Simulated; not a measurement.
# Al2O6Fe2, PBEsol: a self-consistent calculation at fixed positions

Program: an electronic-structure code (development build), plane waves with its own PAW datasets. The cell is a known structure type with other elements put in, at an estimated volume. It was generated, and needn't be a real material.

## Input

Lengths are in Å, energies in eV and positions fractional. Keys for the starting density, mixing and convergence are left out.

```yaml
crystal:
  lattice:
    - [5.00093218, 0.0, 0.0]
    - [-2.50046659, 4.33093548, 0.0]
    - [0.0, 0.0, 4.27002064]
  atoms:
    - { symbol: Al, position: [0.3333, 0.6667, 0.25] }
    - { symbol: Al, position: [0.6666, 0.3333, 0.75] }
    - { symbol: O, position: [0.15, 0.85, 0.725] }
    - { symbol: O, position: [0.3, 0.15, 0.225] }
    - { symbol: O, position: [0.15, 0.3, 0.725] }
    - { symbol: O, position: [0.85, 0.15, 0.225] }
    - { symbol: O, position: [0.7, 0.85, 0.725] }
    - { symbol: O, position: [0.85, 0.7, 0.225] }
    - { symbol: Fe, position: [0.0, 0.0, 0.0275] }
    - { symbol: Fe, position: [0.0, 0.0, 0.5275] }
kpoints:
  mp_grid: { grid: [4, 4, 4], shift: [0.0, 0.0, 0.5] }
magnetization:
  spin_polarized: false
scf:
  occupations: { method: methfessel_paxton, width: 0.249 }
  lower_state_search: "off"
hamiltonian:
  pseudopotentials: { kind: paw }
  xc: pbesol
basis:
  ecutwfc: 420
```

## Result

- Free energy: -13298.7929 eV per cell, -1329.8793 eV per atom (its zero depends on the PAW datasets)
- Energy extrapolated to zero smearing: -13298.7815 eV per cell
- Valence electrons: 74
- k-points at the start of the run: 20
- Spin: not polarised

Electrons near each atom are the smooth valence density's integral over a sphere (radii in Å: Al 1.40, O 0.95, Fe 1.40). The spheres may overlap, only waves up to 11 Å⁻¹ are summed, and the values aren't ionic charges.

| Atom | Electrons |
|---|---|
| Al 1 | 1.60 |
| Al 2 | 1.60 |
| O 3 | 5.96 |
| O 4 | 5.96 |
| O 5 | 5.96 |
| O 6 | 5.96 |
| O 7 | 5.96 |
| O 8 | 5.96 |
| Fe 9 | 21.60 |
| Fe 10 | 21.60 |

Long-wave Fourier components of the smooth valence density, as its integral over the cell times exp(-iG·r), in electrons:

| h k l | d, Å | Re | Im |
|---|---|---|---|
| 0 1 0 | 4.331 | 34.4 | 0.00 |
| 1 0 0 | 4.331 | 34.4 | 0.00 |
| 1 -1 0 | 4.331 | 34.4 | 0.00 |
| 0 1 1 | 3.041 | -5.23 | -0.99 |
| 0 1 -1 | 3.041 | 5.23 | -0.99 |
| 1 0 1 | 3.041 | 5.23 | 0.99 |
| 1 0 -1 | 3.041 | -5.23 | 0.99 |
| 1 -1 1 | 3.041 | -5.23 | -0.99 |
| 1 -1 -1 | 3.041 | 5.23 | -0.99 |
| 1 -2 0 | 2.501 | 13.4 | 0.00 |
| 1 1 0 | 2.501 | 13.4 | 0.00 |
| 2 -1 0 | 2.501 | 13.4 | 0.00 |
| 0 2 0 | 2.166 | 8.65 | 0.00 |
| 2 0 0 | 2.166 | 8.65 | 0.00 |

This state isn't known to be the ground state.
